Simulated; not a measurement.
# ReN2F6Rh, RPBE: a self-consistent calculation at fixed positions

Program: an electronic-structure code (development build), plane waves with its own PAW datasets. The cell is a crystal's, with a point defect. It was generated, and needn't be a real material.

## Input

Lengths are in Å, energies in eV and positions fractional. Keys for the starting density, mixing and convergence are left out.

```yaml
crystal:
  lattice:
    - [3.145488, 5.424407, -0.089852]
    - [-3.191374, 5.450899, -0.013374]
    - [-0.059504, -0.04637, 4.862833]
  atoms:
    - { symbol: Re, position: [0.030455, 0.955594, 0.980438] }
    - { symbol: "N", position: [0.610581, 0.698218, 0.653922] }
    - { symbol: "N", position: [0.352244, 0.340063, 0.339926] }
    - { symbol: F, position: [0.298563, 0.871296, 0.185301] }
    - { symbol: F, position: [0.85779, 0.301171, 0.252487] }
    - { symbol: F, position: [0.843035, 0.837982, 0.26093] }
    - { symbol: F, position: [0.155434, 0.147544, 0.748275] }
    - { symbol: F, position: [0.116128, 0.716597, 0.7716] }
    - { symbol: F, position: [0.679952, 0.106387, 0.751687] }
    - { symbol: Rh, position: [0.510254, 0.021047, 0.551467] }
kpoints:
  mp_grid: { grid: [4, 4, 4], shift: [0.5, 0.0, 0.0] }
magnetization:
  spin_polarized: false
scf:
  occupations: { method: fermi_dirac, width: 0.0525 }
  lower_state_search: "off"
hamiltonian:
  pseudopotentials: { kind: paw }
  xc: rpbe
basis:
  ecutwfc: 420
```

## Result

- Free energy: -22909.8515 eV per cell, -2290.9852 eV per atom (its zero depends on the PAW datasets)
- Energy extrapolated to zero smearing: -22909.7909 eV per cell
- Valence electrons: 84
- k-points at the start of the run: 32
- Spin: not polarised

Electrons near each atom are the smooth valence density's integral over a sphere (radii in Å: Re 1.40, N 1.02, F 0.96, Rh 1.40). The spheres may overlap, only waves up to 11 Å⁻¹ are summed, and the values aren't ionic charges.

| Atom | Electrons |
|---|---|
| Re 1 | 14.40 |
| N 2 | 4.43 |
| N 3 | 4.31 |
| F 4 | 6.78 |
| F 5 | 6.56 |
| F 6 | 6.62 |
| F 7 | 6.63 |
| F 8 | 6.84 |
| F 9 | 6.89 |
| Rh 10 | 16.96 |

Long-wave Fourier components of the smooth valence density, as its integral over the cell times exp(-iG·r), in electrons:

| h k l | d, Å | Re | Im |
|---|---|---|---|
| 0 1 0 | 5.495 | 35.1 | 2.83 |
| 1 0 0 | 5.453 | 2.76 | -1.38 |
| 1 1 0 | 5.437 | 1.04 | 4.25 |
| 0 0 1 | 4.861 | -3.78 | 5.86 |
| 1 0 -1 | 3.685 | 19.7 | -1.87 |
| 0 1 1 | 3.662 | 1.33 | 13.7 |
| 1 1 -1 | 3.659 | 28.1 | 0.84 |
| 0 1 -1 | 3.620 | 0.13 | -1.69 |
| 1 1 1 | 3.590 | 18.9 | -6.41 |
| 1 0 1 | 3.575 | 25.9 | -8.72 |
| 1 -1 0 | 3.168 | -5.67 | -4.73 |
| 1 2 0 | 3.158 | -7.65 | 7.00 |
| 2 1 0 | 3.134 | 14.1 | -4.67 |
| 0 2 0 | 2.747 | 0.26 | 3.11 |

This state isn't known to be the ground state.
